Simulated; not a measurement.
# Rh2V6, r2SCAN with spin-orbit coupling: a self-consistent calculation at fixed positions

Program: an electronic-structure code (development build), plane waves with its own PAW datasets. The cell is a known structure type with other elements put in, at an estimated volume. It was generated, and needn't be a real material.

## Input

Lengths are in Å, energies in eV and positions fractional. Keys for the starting density, mixing and convergence are left out.

```yaml
crystal:
  lattice:
    - [4.732857, 0.0, 0.0]
    - [0.0, 4.732857, 0.0]
    - [0.0, 0.0, 4.732857]
  atoms:
    - { symbol: Rh, position: [0.0, 0.0, 0.0] }
    - { symbol: Rh, position: [0.5, 0.5, 0.5] }
    - { symbol: V, position: [0.25, 0.0, 0.5] }
    - { symbol: V, position: [0.5, 0.75, 0.0] }
    - { symbol: V, position: [0.75, 0.0, 0.5] }
    - { symbol: V, position: [0.5, 0.25, 0.0] }
    - { symbol: V, position: [0.0, 0.5, 0.75] }
    - { symbol: V, position: [0.0, 0.5, 0.25] }
kpoints:
  mp_grid: { grid: [4, 4, 4], shift: [0.0, 0.0, 0.0] }
magnetization:
  noncollinear: true
  spin_orbit: true
scf:
  occupations: { method: fermi_dirac }
hamiltonian:
  pseudopotentials: { kind: paw_fr }
  xc: r2scan
basis:
  ecutwfc: 500
```

## Result

- Free energy: -30316.9537 eV per cell, -3789.6192 eV per atom (its zero depends on the PAW datasets)
- Energy extrapolated to zero smearing: -30316.8536 eV per cell
- Valence electrons: 112
- k-points at the start of the run: 10
- Spin: spinor wavefunctions, with every site's spin moment under 0.01 μB

Electrons near each atom are the smooth valence density's integral over a sphere (radii in Å: Rh 1.40, V 1.40). The spheres may overlap, only waves up to 11 Å⁻¹ are summed, and the values aren't ionic charges.

| Atom | Electrons |
|---|---|
| Rh 1 | 16.66 |
| Rh 2 | 16.66 |
| V 3 | 12.56 |
| V 4 | 12.56 |
| V 5 | 12.56 |
| V 6 | 12.56 |
| V 7 | 12.56 |
| V 8 | 12.56 |

Long-wave Fourier components of the smooth valence density, as its integral over the cell times exp(-iG·r), in electrons:

| h k l | d, Å | Re | Im |
|---|---|---|---|
| 0 1 1 | 3.347 | 5.26 | 0.00 |
| 0 1 -1 | 3.347 | 5.26 | 0.00 |
| 1 0 1 | 3.347 | 5.26 | 0.00 |
| 1 0 -1 | 3.347 | 5.26 | 0.00 |
| 1 1 0 | 3.347 | 5.26 | 0.00 |
| 1 -1 0 | 3.347 | 5.26 | 0.00 |
| 0 0 2 | 2.366 | 30.5 | 0.00 |
| 0 2 0 | 2.366 | 30.5 | 0.00 |
| 2 0 0 | 2.366 | 30.5 | 0.00 |
| 0 1 2 | 2.117 | 24.1 | 0.00 |
| 0 1 -2 | 2.117 | 24.1 | 0.00 |
| 0 2 1 | 2.117 | -24.1 | 0.00 |
| 0 2 -1 | 2.117 | -24.1 | 0.00 |
| 1 0 2 | 2.117 | -24.1 | 0.00 |

This state isn't known to be the ground state.
